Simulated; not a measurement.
# Lu4, r2SCAN: a self-consistent calculation at fixed positions

Program: an electronic-structure code (development build), plane waves with its own PAW datasets. The cell is a known structure type with other elements put in, at an estimated volume. It was generated, and needn't be a real material.

## Input

Lengths are in Å, energies in eV and positions fractional. Keys for the starting density, mixing and convergence are left out.

```yaml
crystal:
  lattice:
    - [3.378646, 0.0, 0.0]
    - [-1.689323, 2.925995, 0.0]
    - [0.0, 0.0, 10.888396]
  atoms:
    - { symbol: Lu, position: [0.0, 0.0, 0.0] }
    - { symbol: Lu, position: [0.0, 0.0, 0.5] }
    - { symbol: Lu, position: [0.33333, 0.66667, 0.75] }
    - { symbol: Lu, position: [0.66666, 0.33333, 0.25] }
kpoints:
  mp_grid: { grid: [6, 6, 2], shift: [0.0, 0.0, 0.0] }
magnetization:
  spin_polarized: false
scf:
  occupations: { method: fermi_dirac, width: 0.0358 }
  lower_state_search: "off"
hamiltonian:
  pseudopotentials: { kind: paw }
  xc: r2scan
basis:
  ecutwfc: 500
```

## Result

- Free energy: -58974.6142 eV per cell, -14743.6536 eV per atom (its zero depends on the PAW datasets)
- Energy extrapolated to zero smearing: -58974.6008 eV per cell
- Valence electrons: 100
- k-points at the start of the run: 14
- Spin: not polarised

Electrons near each atom are the smooth valence density's integral over a sphere (radii in Å: Lu 1.40). The spheres may overlap, only waves up to 11 Å⁻¹ are summed, and the values aren't ionic charges.

| Atom | Electrons |
|---|---|
| Lu 1 | 22.92 |
| Lu 2 | 22.92 |
| Lu 3 | 22.92 |
| Lu 4 | 22.92 |

Long-wave Fourier components of the smooth valence density, as its integral over the cell times exp(-iG·r), in electrons:

| h k l | d, Å | Re | Im |
|---|---|---|---|
| 0 1 0 | 2.926 | 16.9 | 0.00 |
| 1 0 0 | 2.926 | 16.9 | 0.00 |
| 1 -1 0 | 2.926 | 16.9 | 0.00 |
| 0 1 1 | 2.826 | -28.6 | 0.00 |
| 0 1 -1 | 2.826 | 28.6 | 0.00 |
| 1 0 1 | 2.826 | 28.6 | 0.00 |
| 1 0 -1 | 2.826 | -28.6 | 0.00 |
| 1 -1 1 | 2.826 | -28.6 | 0.00 |
| 1 -1 -1 | 2.826 | 28.6 | 0.00 |
| 0 0 4 | 2.722 | 64.5 | 0.00 |
| 0 1 2 | 2.577 | 46.6 | 0.00 |
| 0 1 -2 | 2.577 | 46.6 | 0.00 |
| 1 0 2 | 2.577 | 46.6 | 0.00 |
| 1 0 -2 | 2.577 | 46.6 | 0.00 |

This state isn't known to be the ground state.
